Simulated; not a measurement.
# BePd, r2SCAN: a self-consistent calculation at fixed positions

Program: an electronic-structure code (development build), plane waves with its own PAW datasets. The cell matches entry 9008808 of the Crystallography Open Database, at 1.029 times its volume per atom.

## Input

Lengths are in Å, energies in eV and positions fractional. Keys for the starting density, mixing and convergence are left out.

```yaml
crystal:
  lattice:
    - [2.83959955, 0.0, 0.0]
    - [0.0, 2.83959955, 0.0]
    - [0.0, 0.0, 2.83959955]
  atoms:
    - { symbol: Be, position: [0.0, 0.0, 0.0] }
    - { symbol: Pd, position: [0.5, 0.5, 0.5] }
kpoints:
  mp_grid: { grid: [6, 6, 6], shift: [0.0, 0.0, 0.0] }
magnetization:
  spin_polarized: false
scf:
  occupations: { method: fermi_dirac }
  lower_state_search: "off"
hamiltonian:
  pseudopotentials: { kind: paw }
  xc: r2scan
basis:
  ecutwfc: 500
```

## Result

- Free energy: -7080.2146 eV per cell, -3540.1073 eV per atom (its zero depends on the PAW datasets)
- Energy extrapolated to zero smearing: -7080.2007 eV per cell
- Valence electrons: 20
- k-points at the start of the run: 20
- Spin: not polarised

Electrons near each atom are the smooth valence density's integral over a sphere (radii in Å: Be 1.31, Pd 1.40). The spheres may overlap, only waves up to 11 Å⁻¹ are summed, and the values aren't ionic charges.

| Atom | Electrons |
|---|---|
| Be 1 | 2.09 |
| Pd 2 | 17.56 |

Long-wave Fourier components of the smooth valence density, as its integral over the cell times exp(-iG·r), in electrons:

| h k l | d, Å | Re | Im |
|---|---|---|---|
| 0 0 1 | 2.840 | -10.7 | 0.00 |
| 0 1 0 | 2.840 | -10.7 | 0.00 |
| 1 0 0 | 2.840 | -10.7 | 0.00 |
| 0 1 1 | 2.008 | 7.42 | 0.00 |
| 0 1 -1 | 2.008 | 7.42 | 0.00 |
| 1 0 1 | 2.008 | 7.42 | 0.00 |
| 1 0 -1 | 2.008 | 7.42 | 0.00 |
| 1 1 0 | 2.008 | 7.42 | 0.00 |
| 1 -1 0 | 2.008 | 7.42 | 0.00 |
| 1 1 1 | 1.639 | -5.25 | 0.00 |
| 1 1 -1 | 1.639 | -5.25 | 0.00 |
| 1 -1 1 | 1.639 | -5.25 | 0.00 |
| 1 -1 -1 | 1.639 | -5.25 | 0.00 |
| 0 0 2 | 1.420 | 3.57 | 0.00 |

This state isn't known to be the ground state.
